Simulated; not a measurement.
# Ag4O2Cl4Br, PBE: a self-consistent calculation at fixed positions

Program: an electronic-structure code (development build), plane waves with its own PAW datasets. The cell is a crystal's, with a point defect. It was generated, and needn't be a real material.

## Input

Lengths are in Å, energies in eV and positions fractional. Keys for the starting density, mixing and convergence are left out.

```yaml
crystal:
  lattice:
    - [-0.017555, 5.408313, 4.181728]
    - [-0.022774, -5.401634, 4.173133]
    - [5.479616, -0.000704, -4.20364]
  atoms:
    - { symbol: Ag, position: [0.998111, 0.988437, 0.990455] }
    - { symbol: Ag, position: [0.47125, 0.967524, 0.504161] }
    - { symbol: Ag, position: [0.498477, 0.021035, 0.97948] }
    - { symbol: Ag, position: [0.525374, 0.531863, 0.49504] }
    - { symbol: O, position: [0.371645, 0.116134, 0.247869] }
    - { symbol: O, position: [0.597106, 0.867424, 0.729831] }
    - { symbol: Cl, position: [0.054822, 0.821832, 0.643131] }
    - { symbol: Cl, position: [0.640177, 0.412228, 0.819584] }
    - { symbol: Cl, position: [0.876075, 0.12817, 0.325754] }
    - { symbol: Cl, position: [0.288497, 0.558971, 0.103907] }
    - { symbol: Br, position: [0.719429, 0.519427, 0.241189] }
kpoints:
  mp_grid: { grid: [3, 3, 4], shift: [0.0, 0.5, 0.0] }
magnetization:
  spin_polarized: false
scf:
  occupations: { method: fermi_dirac }
  lower_state_search: "off"
hamiltonian:
  pseudopotentials: { kind: paw }
  xc: pbe
basis:
  ecutwfc: 420
```

## Result

- Free energy: -38593.0819 eV per cell, -3508.4620 eV per atom (its zero depends on the PAW datasets)
- Energy extrapolated to zero smearing: -38592.9614 eV per cell
- Valence electrons: 123
- k-points at the start of the run: 19
- Spin: not polarised

Electrons near each atom are the smooth valence density's integral over a sphere (radii in Å: Ag 1.40, O 0.95, Cl 1.28, Br 1.40). The spheres may overlap, only waves up to 11 Å⁻¹ are summed, and the values aren't ionic charges.

| Atom | Electrons |
|---|---|
| Ag 1 | 17.90 |
| Ag 2 | 18.09 |
| Ag 3 | 18.03 |
| Ag 4 | 18.06 |
| O 5 | 5.44 |
| O 6 | 5.64 |
| Cl 7 | 6.19 |
| Cl 8 | 6.14 |
| Cl 9 | 6.16 |
| Cl 10 | 6.13 |
| Br 11 | 6.06 |

Long-wave Fourier components of the smooth valence density, as its integral over the cell times exp(-iG·r), in electrons:

| h k l | d, Å | Re | Im |
|---|---|---|---|
| 1 0 -1 | 5.676 | 29.4 | -0.47 |
| 0 1 -1 | 5.672 | 33.1 | -15.1 |
| 1 0 0 | 5.641 | -37.6 | 5.03 |
| 0 1 0 | 5.631 | 31.8 | 6.76 |
| 0 0 1 | 5.459 | 0.36 | -1.33 |
| 1 -1 0 | 5.405 | 1.41 | -7.02 |
| 1 1 -1 | 4.177 | 3.17 | 15.6 |
| 1 -1 1 | 3.843 | 1.00 | -4.45 |
| 1 -1 -1 | 3.839 | -1.33 | -0.18 |
| 1 1 -2 | 3.333 | -1.12 | -3.43 |
| 2 0 -1 | 3.308 | -21.5 | -10.9 |
| 0 2 -1 | 3.303 | 27.0 | 0.52 |
| 1 1 0 | 3.302 | 3.93 | -7.00 |
| 0 1 -2 | 3.199 | 12.0 | 1.99 |

This state isn't known to be the ground state.
